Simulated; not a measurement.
# I6Cs2Te, r2SCAN: a self-consistent calculation at fixed positions

Program: an electronic-structure code (development build), plane waves with its own PAW datasets. The cell is a slab in vacuum. It was generated, and needn't be a real material.

## Input

Lengths are in Å, energies in eV and positions fractional. Keys for the starting density, mixing and convergence are left out.

```yaml
crystal:
  lattice:
    - [8.15907, 0.0, 0.0]
    - [4.167482, 7.226038, 0.0]
    - [0.0, 0.0, 20.61338539]
  atoms:
    - { symbol: I, position: [0.050372, 0.46267, 0.58764658] }
    - { symbol: I, position: [0.534484, 0.969865, 0.58260099] }
    - { symbol: I, position: [0.356226, 0.827662, 0.41637754] }
    - { symbol: I, position: [0.851753, 0.331479, 0.42147185] }
    - { symbol: I, position: [0.340232, 0.327399, 0.41235342] }
    - { symbol: I, position: [0.035567, 0.971658, 0.58407055] }
    - { symbol: Cs, position: [0.551381, 0.465924, 0.58332141] }
    - { symbol: Cs, position: [0.856984, 0.829396, 0.41908001] }
    - { symbol: Te, position: [0.196169, 0.153534, 0.50129294] }
kpoints:
  mp_grid: { grid: [3, 3, 1], shift: [0.5, 0.0, 0.0] }
magnetization:
  spin_polarized: false
scf:
  occupations: { method: fermi_dirac }
  lower_state_search: "off"
hamiltonian:
  pseudopotentials: { kind: paw }
  xc: r2scan
efield:
  axis: 3
  dipole_correction: true
basis:
  ecutwfc: 500
```

## Result

- Free energy: -63542.7359 eV per cell, -7060.3040 eV per atom (its zero depends on the PAW datasets)
- Energy extrapolated to zero smearing: -63542.7358 eV per cell
- Valence electrons: 136
- k-points at the start of the run: 5
- Spin: not polarised

Electrons near each atom are the smooth valence density's integral over a sphere (radii in Å: I 1.40, Cs 1.40, Te 1.40). The spheres may overlap, only waves up to 11 Å⁻¹ are summed, and the values aren't ionic charges.

| Atom | Electrons |
|---|---|
| I 1 | 15.09 |
| I 2 | 15.08 |
| I 3 | 15.08 |
| I 4 | 15.08 |
| I 5 | 15.08 |
| I 6 | 15.07 |
| Cs 7 | 6.67 |
| Cs 8 | 6.67 |
| Te 9 | 13.83 |

Long-wave Fourier components of the smooth valence density, as its integral over the cell times exp(-iG·r), in electrons:

| h k l | d, Å | Re | Im |
|---|---|---|---|
| 0 0 1 | 20.613 | -118 | 0.66 |
| 0 0 2 | 10.307 | 71.1 | -0.85 |
| 0 1 0 | 7.226 | 12.4 | -18.3 |
| 1 1 0 | 7.142 | -14.5 | -19.5 |
| 1 0 0 | 7.068 | 8.38 | -23.2 |
| 0 0 3 | 6.871 | -13.2 | 0.40 |
| 0 1 1 | 6.819 | -15.6 | 23.2 |
| 0 1 -1 | 6.819 | -8.09 | 11.1 |
| 1 1 1 | 6.748 | 9.52 | 13.3 |
| 1 1 -1 | 6.748 | 16.8 | 23.8 |
| 1 0 1 | 6.686 | -10.5 | 28.2 |
| 1 0 -1 | 6.686 | -5.06 | 14.0 |
| 0 1 2 | 5.917 | 16.7 | -24.4 |
| 0 1 -2 | 5.917 | 3.91 | -3.43 |

This state isn't known to be the ground state.
